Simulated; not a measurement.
# Si2Ni2Ga, PBE: a self-consistent calculation at fixed positions

Program: an electronic-structure code (development build), plane waves with its own PAW datasets. The cell is disordered. It was generated, and needn't be a real material.

## Input

Lengths are in Å, energies in eV and positions fractional. Keys for the starting density, mixing and convergence are left out.

```yaml
crystal:
  lattice:
    - [4.144644, 0.164002, 0.465558]
    - [-0.069139, 3.865614, 0.818034]
    - [-0.06623, 0.943445, 4.317363]
  atoms:
    - { symbol: Si, position: [0.615193, 0.648329, 0.163018] }
    - { symbol: Si, position: [0.046069, 0.818235, 0.749103] }
    - { symbol: Ni, position: [0.116497, 0.347703, 0.255707] }
    - { symbol: Ni, position: [0.570179, 0.976705, 0.503998] }
    - { symbol: Ga, position: [0.749151, 0.278164, 0.867041] }
kpoints:
  mp_grid: { grid: [4, 5, 5], shift: [0.5, 0.5, 0.5] }
magnetization:
  spin_polarized: false
scf:
  occupations: { method: fermi_dirac }
  lower_state_search: "off"
hamiltonian:
  pseudopotentials: { kind: paw }
  xc: pbe
basis:
  ecutwfc: 420
```

## Result

- Free energy: -16733.6099 eV per cell, -3346.7220 eV per atom (its zero depends on the PAW datasets)
- Energy extrapolated to zero smearing: -16733.5746 eV per cell
- Valence electrons: 57
- k-points at the start of the run: 50
- Spin: not polarised

Electrons near each atom are the smooth valence density's integral over a sphere (radii in Å: Si 1.40, Ni 1.38, Ga 1.40). The spheres may overlap, only waves up to 11 Å⁻¹ are summed, and the values aren't ionic charges.

| Atom | Electrons |
|---|---|
| Si 1 | 3.85 |
| Si 2 | 3.92 |
| Ni 3 | 18.07 |
| Ni 4 | 18.16 |
| Ga 5 | 12.63 |

Long-wave Fourier components of the smooth valence density, as its integral over the cell times exp(-iG·r), in electrons:

| h k l | d, Å | Re | Im |
|---|---|---|---|
| 1 0 0 | 4.152 | -2.04 | 7.53 |
| 0 0 1 | 4.011 | -7.83 | -6.91 |
| 0 1 0 | 3.602 | 4.05 | -16.8 |
| 0 1 1 | 3.480 | -20.8 | 1.35 |
| 1 0 1 | 3.028 | -3.53 | -7.77 |
| 1 1 1 | 2.783 | 15.4 | 14.3 |
| 1 0 -1 | 2.760 | 25.7 | 9.59 |
| 1 1 0 | 2.724 | -16.2 | -0.73 |
| 1 -1 0 | 2.718 | -16.8 | 17.9 |
| 1 -1 -1 | 2.565 | -8.85 | -0.21 |
| 0 1 -1 | 2.260 | -8.22 | -12.4 |
| 0 1 2 | 2.170 | 25.6 | 9.00 |
| 2 0 0 | 2.076 | 0.90 | -19.1 |
| 1 -1 1 | 2.028 | 15.4 | -13.6 |

This state isn't known to be the ground state.
